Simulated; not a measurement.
# Mn2Ba2Ge2, PBEsol with spin-orbit coupling: a self-consistent calculation at fixed positions

Program: an electronic-structure code (development build), plane waves with its own PAW datasets. The cell matches entry 9008362 of the Crystallography Open Database, at 0.970 times its volume per atom.

## Input

Lengths are in Å, energies in eV and positions fractional. Keys for the starting density, mixing and convergence are left out.

```yaml
crystal:
  lattice:
    - [4.455185, 0.0, 0.0]
    - [0.0, 4.455185, 0.0]
    - [0.0, 0.0, 7.841126]
  atoms:
    - { symbol: Mn, position: [0.0, 0.0, 0.0] }
    - { symbol: Mn, position: [0.5, 0.5, 0.0] }
    - { symbol: Ba, position: [0.5, 0.0, 0.668] }
    - { symbol: Ba, position: [0.0, 0.5, 0.332] }
    - { symbol: Ge, position: [0.5, 0.0, 0.1905] }
    - { symbol: Ge, position: [0.0, 0.5, 0.8095] }
kpoints:
  mp_grid: { grid: [4, 4, 3], shift: [0.0, 0.0, 0.5] }
magnetization:
  noncollinear: true
  spin_orbit: true
scf:
  occupations: { method: gaussian, width: 0.0278 }
hamiltonian:
  pseudopotentials: { kind: paw_fr }
  xc: pbesol
basis:
  ecutwfc: 420
```

## Result

- Free energy: -27978.6389 eV per cell, -4663.1065 eV per atom (its zero depends on the PAW datasets)
- Energy extrapolated to zero smearing: -27978.6354 eV per cell
- Valence electrons: 78
- k-points at the start of the run: 12
- Spin: spinor wavefunctions, with every site's spin moment under 0.01 μB

Electrons near each atom are the smooth valence density's integral over a sphere (radii in Å: Mn 1.40, Ba 1.40, Ge 1.40). The spheres may overlap, only waves up to 11 Å⁻¹ are summed, and the values aren't ionic charges.

| Atom | Electrons |
|---|---|
| Mn 1 | 14.19 |
| Mn 2 | 14.19 |
| Ba 3 | 7.40 |
| Ba 4 | 7.40 |
| Ge 5 | 12.94 |
| Ge 6 | 12.94 |

Long-wave Fourier components of the smooth valence density, as its integral over the cell times exp(-iG·r), in electrons:

| h k l | d, Å | Re | Im |
|---|---|---|---|
| 0 0 1 | 7.841 | 29.8 | 0.00 |
| 0 0 2 | 3.921 | 2.11 | 0.00 |
| 0 1 1 | 3.874 | 0.00 | -11.8 |
| 0 1 -1 | 3.874 | 0.00 | 11.8 |
| 1 0 1 | 3.874 | 0.00 | 11.8 |
| 1 0 -1 | 3.874 | 0.00 | -11.8 |
| 1 1 0 | 3.150 | -6.07 | 0.00 |
| 1 -1 0 | 3.150 | -6.07 | 0.00 |
| 0 1 2 | 2.943 | 0.00 | -18.5 |
| 0 1 -2 | 2.943 | 0.00 | 18.5 |
| 1 0 2 | 2.943 | 0.00 | 18.5 |
| 1 0 -2 | 2.943 | 0.00 | -18.5 |
| 1 1 1 | 2.923 | 16.8 | 0.00 |
| 1 1 -1 | 2.923 | 16.8 | 0.00 |

A later search on this cell and these settings reached a lower state, so the state above isn't the ground state.
